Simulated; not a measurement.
# ZnS, PBE: a self-consistent calculation at fixed positions

Program: an electronic-structure code (development build), plane waves with its own PAW datasets. The cell is a known structure type with other elements put in, then strained and with its atoms displaced. It was generated, and needn't be a real material.

## Input

Lengths are in Å, energies in eV and positions fractional. Keys for the starting density, mixing and convergence are left out.

```yaml
crystal:
  lattice:
    - [-0.002876, 2.81727, 2.836826]
    - [2.823761, 0.004032, 2.829918]
    - [2.828085, 2.814686, -0.000292]
  atoms:
    - { symbol: Zn, position: [0.271514, 0.283088, 0.229267] }
    - { symbol: S, position: [0.053751, 0.010507, 0.931016] }
kpoints:
  mp_grid: { grid: [6, 6, 6], shift: [0.5, 0.0, 0.0] }
magnetization:
  spin_polarized: false
scf:
  occupations: { method: fermi_dirac }
  lower_state_search: "off"
hamiltonian:
  pseudopotentials: { kind: paw }
  xc: pbe
basis:
  ecutwfc: 420
```

## Result

- Free energy: -4222.5560 eV per cell, -2111.2780 eV per atom (its zero depends on the PAW datasets)
- Energy extrapolated to zero smearing: -4222.5560 eV per cell
- Valence electrons: 18
- k-points at the start of the run: 108
- Spin: not polarised

Electrons near each atom are the smooth valence density's integral over a sphere (radii in Å: Zn 1.40, S 1.32). The spheres may overlap, only waves up to 11 Å⁻¹ are summed, and the values aren't ionic charges.

| Atom | Electrons |
|---|---|
| Zn 1 | 11.13 |
| S 2 | 5.35 |

Long-wave Fourier components of the smooth valence density, as its integral over the cell times exp(-iG·r), in electrons:

| h k l | d, Å | Re | Im |
|---|---|---|---|
| 1 0 0 | 3.267 | 1.67 | -9.68 |
| 0 0 1 | 3.263 | 3.90 | -7.39 |
| 1 1 1 | 3.262 | 4.86 | 8.64 |
| 0 1 0 | 3.256 | 1.22 | -8.75 |
| 1 1 0 | 2.833 | -5.50 | 1.81 |
| 0 1 1 | 2.827 | -5.92 | 1.49 |
| 1 0 1 | 2.814 | -5.79 | 0.27 |
| 1 0 -1 | 2.004 | 6.77 | -2.21 |
| 2 1 1 | 1.999 | 6.78 | -2.43 |
| 1 2 1 | 1.999 | 6.63 | -2.67 |
| 1 1 2 | 1.995 | 7.07 | -0.21 |
| 0 1 -1 | 1.994 | 6.70 | -2.48 |
| 1 -1 0 | 1.994 | 7.13 | 0.28 |
| 2 1 0 | 1.710 | 2.72 | 4.79 |

This state isn't known to be the ground state.
